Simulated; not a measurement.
# O6Tl5F2C2, r2SCAN: a self-consistent calculation at fixed positions

Program: an electronic-structure code (development build), plane waves with its own PAW datasets. The cell is a crystal's, with a point defect. It was generated, and needn't be a real material.

## Input

Lengths are in Å, energies in eV and positions fractional. Keys for the starting density, mixing and convergence are left out.

```yaml
crystal:
  lattice:
    - [3.764649, 6.285951, -0.015473]
    - [-3.63522, 6.269596, 0.034687]
    - [-0.040535, 0.009415, 5.910662]
  atoms:
    - { symbol: O, position: [0.688709, 0.49527, 0.248232] }
    - { symbol: O, position: [0.3118, 0.487412, 0.753247] }
    - { symbol: O, position: [0.81504, 0.179416, 0.240283] }
    - { symbol: O, position: [0.199513, 0.815933, 0.739675] }
    - { symbol: O, position: [0.010584, 0.305592, 0.245613] }
    - { symbol: O, position: [0.982368, 0.697294, 0.755432] }
    - { symbol: Tl, position: [0.244072, 0.913385, 0.252314] }
    - { symbol: Tl, position: [0.748224, 0.096991, 0.741901] }
    - { symbol: Tl, position: [0.158309, 0.244983, 0.750344] }
    - { symbol: F, position: [0.497083, 0.016162, 0.004305] }
    - { symbol: F, position: [0.485158, 0.006544, 0.50213] }
    - { symbol: C, position: [0.857832, 0.314236, 0.247289] }
    - { symbol: C, position: [0.162602, 0.682838, 0.735453] }
    - { symbol: Tl, position: [0.406169, 0.338772, 0.247209] }
    - { symbol: Tl, position: [0.584753, 0.651334, 0.764502] }
kpoints:
  mp_grid: { grid: [3, 3, 3], shift: [0.0, 0.5, 0.0] }
magnetization:
  spin_polarized: false
scf:
  occupations: { method: fermi_dirac, width: 0.0105 }
  lower_state_search: "off"
hamiltonian:
  pseudopotentials: { kind: paw }
  xc: r2scan
total_charge: 1
basis:
  ecutwfc: 500
```

## Result

- Free energy: -62825.9874 eV per cell, -4188.3992 eV per atom (its zero depends on the PAW datasets)
- Energy extrapolated to zero smearing: -62825.9830 eV per cell
- Valence electrons: 122
- k-points at the start of the run: 14
- Spin: not polarised

Electrons near each atom are the smooth valence density's integral over a sphere (radii in Å: O 0.95, Tl 1.40, F 0.96, C 1.06). The spheres may overlap, only waves up to 11 Å⁻¹ are summed, and the values aren't ionic charges.

| Atom | Electrons |
|---|---|
| O 1 | 5.82 |
| O 2 | 5.88 |
| O 3 | 6.11 |
| O 4 | 6.24 |
| O 5 | 6.28 |
| O 6 | 5.89 |
| Tl 7 | 11.11 |
| Tl 8 | 11.05 |
| Tl 9 | 11.10 |
| F 10 | 6.63 |
| F 11 | 6.64 |
| C 12 | 7.49 |
| C 13 | 6.71 |
| Tl 14 | 11.08 |
| Tl 15 | 11.06 |

Long-wave Fourier components of the smooth valence density, as its integral over the cell times exp(-iG·r), in electrons:

| h k l | d, Å | Re | Im |
|---|---|---|---|
| 1 0 0 | 6.410 | -10.8 | -10.6 |
| 0 1 0 | 6.340 | 6.82 | -13.3 |
| 1 1 0 | 6.278 | 4.27 | -6.44 |
| 0 0 1 | 5.910 | 0.75 | 10.4 |
| 1 0 -1 | 4.367 | -3.19 | -2.43 |
| 0 1 1 | 4.352 | -21.4 | -1.18 |
| 1 0 1 | 4.323 | 1.89 | 4.97 |
| 1 1 1 | 4.310 | -15.4 | -6.83 |
| 1 1 -1 | 4.296 | 14.4 | 6.37 |
| 0 1 -1 | 4.295 | 18.7 | 0.20 |
| 1 -1 0 | 3.699 | -8.66 | 2.75 |
| 2 1 0 | 3.662 | 9.03 | 3.34 |
| 1 2 0 | 3.623 | 1.21 | 7.85 |
| 2 0 0 | 3.205 | -5.87 | -4.54 |

This state isn't known to be the ground state.
